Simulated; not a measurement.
# S2BiHg, BLYP: a self-consistent calculation at fixed positions

Program: an electronic-structure code (development build), plane waves with its own PAW datasets. The system is an isolated atom, molecule or cluster in a periodic box.

## Input

Lengths are in Å, energies in eV and positions fractional. Keys for the starting density, mixing and convergence are left out.

```yaml
crystal:
  lattice:
    - [17.159052, 0.0, 0.0]
    - [0.0, 17.159052, 0.0]
    - [0.0, 0.0, 17.159052]
  atoms:
    - { symbol: S, position: [0.5, 0.5, 0.5] }
    - { symbol: Bi, position: [0.546979839, 0.5, 0.359616907] }
    - { symbol: S, position: [0.440138224, 0.614103457, 0.337316287] }
    - { symbol: Hg, position: [0.376069278, 0.614103457, 0.455121734] }
kpoints:
  mp_grid: { grid: [1, 1, 1], shift: [0.0, 0.0, 0.0] }
magnetization:
  spin_polarized: false
scf:
  occupations: { method: fermi_dirac, width: 0.0699 }
  lower_state_search: "off"
hamiltonian:
  pseudopotentials: { kind: paw }
  xc: blyp
total_charge: -1
basis:
  ecutwfc: 420
```

## Result

- Free energy: -28080.6250 eV per cell, -7020.1562 eV per atom (its zero depends on the PAW datasets)
- Energy extrapolated to zero smearing: -28080.5435 eV per cell
- Valence electrons: 48
- k-points at the start of the run: 1
- Spin: not polarised

Electrons near each atom are the smooth valence density's integral over a sphere (radii in Å: S 1.32, Bi 1.40, Hg 1.40). The spheres may overlap, only waves up to 11 Å⁻¹ are summed, and the values aren't ionic charges.

| Atom | Electrons |
|---|---|
| S 1 | 5.12 |
| Bi 2 | 12.73 |
| S 3 | 5.26 |
| Hg 4 | 18.59 |

Long-wave Fourier components of the smooth valence density, as its integral over the cell times exp(-iG·r), in electrons:

| h k l | d, Å | Re | Im |
|---|---|---|---|
| 0 0 1 | 17.159 | -37.8 | -22.0 |
| 0 1 0 | 17.159 | -40.4 | 17.1 |
| 1 0 0 | 17.159 | -40.0 | -12.0 |
| 0 1 1 | 12.133 | 38.5 | 4.56 |
| 0 1 -1 | 12.133 | 24.6 | -33.2 |
| 1 0 1 | 12.133 | 28.4 | 30.8 |
| 1 0 -1 | 12.133 | 33.4 | -7.46 |
| 1 1 0 | 12.133 | 44.7 | -4.89 |
| 1 -1 0 | 12.133 | 23.8 | 20.6 |
| 1 1 1 | 9.907 | -40.0 | -17.8 |
| 1 1 -1 | 9.907 | -31.0 | 22.6 |
| 1 -1 1 | 9.907 | -10.4 | -31.3 |
| 1 -1 -1 | 9.907 | -23.6 | -5.43 |
| 0 0 2 | 8.579 | 16.4 | 28.2 |

This state isn't known to be the ground state.
